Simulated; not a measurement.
# Si2Y2Ru2, PBE: a self-consistent calculation at fixed positions

Program: an electronic-structure code (development build), plane waves with its own PAW datasets. The cell is disordered. It was generated, and needn't be a real material.

## Input

Lengths are in Å, energies in eV and positions fractional. Keys for the starting density, mixing and convergence are left out.

```yaml
crystal:
  lattice:
    - [4.684471, -0.380018, -0.031411]
    - [-1.055893, 5.03277, 0.751786]
    - [0.981759, 1.265208, 5.396384]
  atoms:
    - { symbol: Si, position: [0.347518, 0.816906, 0.406056] }
    - { symbol: Si, position: [0.694556, 0.416386, 0.708755] }
    - { symbol: "Y", position: [0.9384, 0.057335, 0.546255] }
    - { symbol: "Y", position: [0.617264, 0.450778, 0.18914] }
    - { symbol: Ru, position: [0.911033, 0.076835, 0.043673] }
    - { symbol: Ru, position: [0.264687, 0.758837, 0.878504] }
kpoints:
  mp_grid: { grid: [4, 4, 4], shift: [0.5, 0.0, 0.5] }
magnetization:
  spin_polarized: false
scf:
  occupations: { method: fermi_dirac }
  lower_state_search: "off"
hamiltonian:
  pseudopotentials: { kind: paw }
  xc: pbe
basis:
  ecutwfc: 420
```

## Result

- Free energy: -20726.0675 eV per cell, -3454.3446 eV per atom (its zero depends on the PAW datasets)
- Energy extrapolated to zero smearing: -20725.9927 eV per cell
- Valence electrons: 62
- k-points at the start of the run: 32
- Spin: not polarised

Electrons near each atom are the smooth valence density's integral over a sphere (radii in Å: Si 1.40, Y 1.40, Ru 1.40). The spheres may overlap, only waves up to 11 Å⁻¹ are summed, and the values aren't ionic charges.

| Atom | Electrons |
|---|---|
| Si 1 | 3.25 |
| Si 2 | 3.19 |
| Y 3 | 9.13 |
| Y 4 | 9.07 |
| Ru 5 | 15.01 |
| Ru 6 | 14.90 |

Long-wave Fourier components of the smooth valence density, as its integral over the cell times exp(-iG·r), in electrons:

| h k l | d, Å | Re | Im |
|---|---|---|---|
| 0 0 1 | 5.143 | 14.9 | 1.42 |
| 0 1 0 | 4.607 | 10.9 | 2.76 |
| 0 1 1 | 4.359 | -7.79 | 7.33 |
| 1 0 0 | 4.350 | 8.79 | 2.35 |
| 1 -1 0 | 3.927 | 0.38 | 7.81 |
| 1 0 1 | 3.861 | 12.6 | 0.65 |
| 1 -1 -1 | 3.263 | -2.06 | 13.1 |
| 1 -1 1 | 2.997 | -6.13 | -5.61 |
| 1 0 -1 | 2.959 | -7.53 | -4.23 |
| 1 1 1 | 2.923 | 11.2 | 1.25 |
| 0 1 -1 | 2.921 | 9.51 | 0.14 |
| 0 1 2 | 2.734 | 0.46 | -5.19 |
| 1 1 0 | 2.721 | 27.3 | -3.57 |
| 0 0 2 | 2.571 | 7.50 | -1.24 |

This state isn't known to be the ground state.
